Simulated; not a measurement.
# Se2K4, a composed functional: a self-consistent calculation at fixed positions

Program: an electronic-structure code (development build), plane waves with its own PAW datasets. The cell is a known structure type with other elements put in, at an estimated volume. It was generated, and needn't be a real material.

## Input

Lengths are in Å, energies in eV and positions fractional. Keys for the starting density, mixing and convergence are left out.

```yaml
crystal:
  lattice:
    - [3.01527, 5.222595, 0.0]
    - [-3.01527, 5.222595, 0.0]
    - [0.0, 0.0, 8.276402]
  atoms:
    - { symbol: Se, position: [0.3333, 0.3334, 0.25] }
    - { symbol: Se, position: [0.6666, 0.6667, 0.75] }
    - { symbol: K, position: [0.0, 0.0, 0.0] }
    - { symbol: K, position: [0.0, 0.0, 0.5] }
    - { symbol: K, position: [0.6667, 0.6666, 0.25] }
    - { symbol: K, position: [0.3334, 0.3333, 0.75] }
kpoints:
  mp_grid: { grid: [2, 2, 1], shift: [0, 0, 0] }
magnetization:
  spin_polarized: false
scf:
  occupations: { method: fermi_dirac }
hamiltonian:
  pseudopotentials: { kind: paw }
  xc:
    exchange: pbe
    correlation: pbe
    exx: { coeff: 0.241, omega: 0.126 }
basis:
  ecutwfc: 420
```

## Result

The hybrid ran on the mesh above. Its free energy and density were then corrected to a 4×4×2 mesh, by adding the change that a PBE run showed between the two meshes.

- Free energy: -17101.4438 eV per cell, -2850.2406 eV per atom (its zero depends on the PAW datasets)
- Valence electrons: 68
- k-points at the start of the run: 3
- Spin: not polarised

Electrons near each atom are the smooth valence density's integral over a sphere (radii in Å: Se 1.40, K 1.40). The spheres may overlap, only waves up to 11 Å⁻¹ are summed, and the values aren't ionic charges.

| Atom | Electrons |
|---|---|
| Se 1 | 14.88 |
| Se 2 | 14.88 |
| K 3 | 7.78 |
| K 4 | 7.78 |
| K 5 | 7.80 |
| K 6 | 7.80 |

Long-wave Fourier components of the smooth valence density, as the integral over the cell of the density times exp(-iG·r), in electrons:

| h k l | d, Å | Re | Im |
|---|---|---|---|
| 0 1 0 | 5.223 | -7.37 | 0.00 |
| 1 0 0 | 5.223 | -7.37 | 0.00 |
| 1 1 0 | 5.223 | -7.36 | 0.00 |
| 0 1 1 | 4.417 | -12.0 | 0.01 |
| 0 1 -1 | 4.417 | 12.0 | -0.01 |
| 1 0 1 | 4.417 | -12.0 | -0.01 |
| 1 0 -1 | 4.417 | 12.0 | 0.01 |
| 1 1 1 | 4.417 | 12.0 | 0.00 |
| 1 1 -1 | 4.417 | -12.0 | 0.00 |
| 0 0 2 | 4.138 | -26.1 | 0.00 |
| 0 1 2 | 3.243 | 27.6 | 0.00 |
| 0 1 -2 | 3.243 | 27.6 | 0.00 |
| 1 0 2 | 3.243 | 27.6 | 0.00 |
| 1 0 -2 | 3.243 | 27.6 | 0.00 |

This state isn't known to be the ground state.
